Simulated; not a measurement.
# Nb5Ni4P4, r2SCAN: a self-consistent calculation at fixed positions

Program: an electronic-structure code (development build), plane waves with its own PAW datasets. The cell is disordered. It was generated, and needn't be a real material.

## Input

Lengths are in Å, energies in eV and positions fractional. Keys for the starting density, mixing and convergence are left out.

```yaml
crystal:
  lattice:
    - [6.517735, -0.172437, 0.32047]
    - [-0.526262, 5.490032, -0.133063]
    - [-0.045649, -0.737907, 5.279758]
  atoms:
    - { symbol: Nb, position: [0.392895, 0.887613, 0.73774] }
    - { symbol: Nb, position: [0.321055, 0.283483, 0.106831] }
    - { symbol: Nb, position: [0.067677, 0.774908, 0.208078] }
    - { symbol: Nb, position: [0.122769, 0.471175, 0.746784] }
    - { symbol: Nb, position: [0.732169, 0.222748, 0.701866] }
    - { symbol: Ni, position: [0.680025, 0.62449, 0.973235] }
    - { symbol: Ni, position: [0.975651, 0.263466, 0.325404] }
    - { symbol: Ni, position: [0.628929, 0.570521, 0.512514] }
    - { symbol: Ni, position: [0.430427, 0.739569, 0.262954] }
    - { symbol: P, position: [0.04546, 0.982653, 0.660689] }
    - { symbol: P, position: [0.683193, 0.288556, 0.163318] }
    - { symbol: P, position: [0.740846, 0.902248, 0.346558] }
    - { symbol: P, position: [0.850353, 0.995228, 0.996824] }
kpoints:
  mp_grid: { grid: [3, 4, 4], shift: [0.5, 0.0, 0.0] }
magnetization:
  spin_polarized: false
scf:
  occupations: { method: fermi_dirac, width: 0.0385 }
  lower_state_search: "off"
hamiltonian:
  pseudopotentials: { kind: paw }
  xc: r2scan
basis:
  ecutwfc: 500
```

## Result

- Free energy: -49232.1768 eV per cell, -3787.0905 eV per atom (its zero depends on the PAW datasets)
- Energy extrapolated to zero smearing: -49232.1551 eV per cell
- Valence electrons: 157
- k-points at the start of the run: 26
- Spin: not polarised

Electrons near each atom are the smooth valence density's integral over a sphere (radii in Å: Nb 1.40, Ni 1.38, P 1.39). The spheres may overlap, only waves up to 11 Å⁻¹ are summed, and the values aren't ionic charges.

| Atom | Electrons |
|---|---|
| Nb 1 | 11.49 |
| Nb 2 | 11.43 |
| Nb 3 | 11.63 |
| Nb 4 | 11.41 |
| Nb 5 | 11.99 |
| Ni 6 | 18.33 |
| Ni 7 | 18.47 |
| Ni 8 | 18.15 |
| Ni 9 | 18.28 |
| P 10 | 5.10 |
| P 11 | 5.55 |
| P 12 | 5.83 |
| P 13 | 6.02 |

Long-wave Fourier components of the smooth valence density, as the integral over the cell of the density times exp(-iG·r), in electrons:

| h k l | d, Å | Re | Im |
|---|---|---|---|
| 1 0 0 | 6.477 | -9.73 | 14.4 |
| 0 1 0 | 5.407 | -20.7 | 12.4 |
| 0 0 1 | 5.260 | -0.73 | -15.6 |
| 1 -1 0 | 4.413 | 6.35 | 18.1 |
| 1 0 1 | 4.133 | -9.91 | -10.0 |
| 0 1 -1 | 4.106 | -4.02 | 5.40 |
| 1 0 -1 | 4.035 | 5.57 | 0.21 |
| 1 1 0 | 3.930 | 10.7 | -41.4 |
| 1 -1 1 | 3.651 | 22.1 | -20.0 |
| 0 1 1 | 3.506 | 6.48 | 4.77 |
| 1 1 -1 | 3.310 | -4.06 | 22.3 |
| 2 0 0 | 3.238 | 5.37 | -12.4 |
| 1 -1 -1 | 3.163 | -4.62 | -2.62 |
| 1 1 1 | 3.009 | -23.1 | 5.34 |

This state isn't known to be the ground state. Spin polarisation was switched off, and a magnetic state may lie much lower.
